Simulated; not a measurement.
# SmNi, PBE: a self-consistent calculation at fixed positions

Program: an electronic-structure code (development build), plane waves with its own PAW datasets. The cell is a known structure type with other elements put in, at an estimated volume. It was generated, and needn't be a real material.

## Input

Lengths are in Å, energies in eV and positions fractional. Keys for the starting density, mixing and convergence are left out.

```yaml
crystal:
  lattice:
    - [3.416866, 0.0, 0.0]
    - [0.0, 3.416866, 0.0]
    - [0.0, 0.0, 3.416866]
  atoms:
    - { symbol: Sm, position: [0.5, 0.5, 0.5] }
    - { symbol: Ni, position: [0.0, 0.0, 0.0] }
kpoints:
  mp_grid: { grid: [5, 5, 5], shift: [0.0, 0.0, 0.0] }
magnetization:
  spin_polarized: false
scf:
  occupations: { method: methfessel_paxton, width: 0.1252 }
  lower_state_search: "off"
hamiltonian:
  pseudopotentials: { kind: paw }
  xc: pbe
basis:
  ecutwfc: 420
```

## Result

- Free energy: -14079.9632 eV per cell, -7039.9816 eV per atom (its zero depends on the PAW datasets)
- Energy extrapolated to zero smearing: -14079.9635 eV per cell
- Valence electrons: 34
- k-points at the start of the run: 10
- Spin: not polarised

Electrons near each atom are the smooth valence density's integral over a sphere (radii in Å: Sm 1.40, Ni 1.38). The spheres may overlap, only waves up to 11 Å⁻¹ are summed, and the values aren't ionic charges.

| Atom | Electrons |
|---|---|
| Sm 1 | 13.75 |
| Ni 2 | 17.49 |

Long-wave Fourier components of the smooth valence density, as the integral over the cell of the density times exp(-iG·r), in electrons:

| h k l | d, Å | Re | Im |
|---|---|---|---|
| 0 0 1 | 3.417 | 4.72 | 0.00 |
| 0 1 0 | 3.417 | 4.72 | 0.00 |
| 1 0 0 | 3.417 | 4.72 | 0.00 |
| 0 1 1 | 2.416 | 18.8 | 0.00 |
| 0 1 -1 | 2.416 | 18.8 | 0.00 |
| 1 0 1 | 2.416 | 18.8 | 0.00 |
| 1 0 -1 | 2.416 | 18.8 | 0.00 |
| 1 1 0 | 2.416 | 18.8 | 0.00 |
| 1 -1 0 | 2.416 | 18.8 | 0.00 |
| 1 1 1 | 1.973 | 5.30 | 0.00 |
| 1 1 -1 | 1.973 | 5.30 | 0.00 |
| 1 -1 1 | 1.973 | 5.30 | 0.00 |
| 1 -1 -1 | 1.973 | 5.30 | 0.00 |
| 0 0 2 | 1.708 | 12.7 | 0.00 |

This state isn't known to be the ground state. Spin polarisation was switched off, and a magnetic state may lie much lower.
